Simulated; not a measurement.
# Ti2O4, PBE: a self-consistent calculation at fixed positions

Program: an electronic-structure code (development build), plane waves with its own PAW datasets. The cell is strained, with displaced atoms. It was generated, and needn't be a real material.

## Input

Lengths are in Å, energies in eV and positions fractional. Keys for the starting density, mixing and convergence are left out.

```yaml
crystal:
  lattice:
    - [-0.000199, 3.809531, 0.001697]
    - [3.808319, -0.000199, -0.000777]
    - [1.905039, 1.902525, -4.804801]
  atoms:
    - { symbol: Ti, position: [0.993894, 0.952967, 0.014927] }
    - { symbol: Ti, position: [0.751231, 0.236952, 0.524809] }
    - { symbol: O, position: [0.234022, 0.196594, 0.593749] }
    - { symbol: O, position: [0.957007, 0.456426, 0.105017] }
    - { symbol: O, position: [0.52051, 0.003424, 0.914407] }
    - { symbol: O, position: [0.771544, 0.815994, 0.401808] }
kpoints:
  mp_grid: { grid: [5, 5, 4], shift: [0.0, 0.0, 0.5] }
magnetization:
  spin_polarized: false
scf:
  occupations: { method: fermi_dirac }
  lower_state_search: "off"
hamiltonian:
  pseudopotentials: { kind: paw }
  xc: pbe
basis:
  ecutwfc: 420
```

## Result

- Free energy: -7276.9307 eV per cell, -1212.8218 eV per atom (its zero depends on the PAW datasets)
- Energy extrapolated to zero smearing: -7276.9307 eV per cell
- Valence electrons: 48
- k-points at the start of the run: 50
- Spin: not polarised

Electrons near each atom are the smooth valence density's integral over a sphere (radii in Å: Ti 1.40, O 0.95). The spheres may overlap, only waves up to 11 Å⁻¹ are summed, and the values aren't ionic charges.

| Atom | Electrons |
|---|---|
| Ti 1 | 12.25 |
| Ti 2 | 12.00 |
| O 3 | 5.77 |
| O 4 | 5.78 |
| O 5 | 5.79 |
| O 6 | 5.77 |

Long-wave Fourier components of the smooth valence density, as its integral over the cell times exp(-iG·r), in electrons:

| h k l | d, Å | Re | Im |
|---|---|---|---|
| 0 0 1 | 4.805 | 0.09 | -0.12 |
| 1 0 0 | 3.542 | 9.05 | 10.2 |
| 0 1 1 | 3.541 | 10.4 | 13.8 |
| 1 0 1 | 3.540 | 11.3 | -12.2 |
| 0 1 0 | 3.540 | 12.1 | -7.18 |
| 1 -1 0 | 2.693 | -0.43 | -0.47 |
| 1 1 1 | 2.693 | 0.12 | 0.66 |
| 1 0 -1 | 2.453 | 1.01 | 0.54 |
| 0 1 2 | 2.452 | -1.13 | 1.61 |
| 0 1 -1 | 2.451 | -1.35 | 3.30 |
| 1 0 2 | 2.451 | 0.68 | -1.77 |
| 0 0 2 | 2.403 | 16.8 | -3.16 |
| 1 -1 -1 | 2.350 | -1.31 | -0.66 |
| 1 1 0 | 2.350 | -2.09 | 1.40 |

This state isn't known to be the ground state.
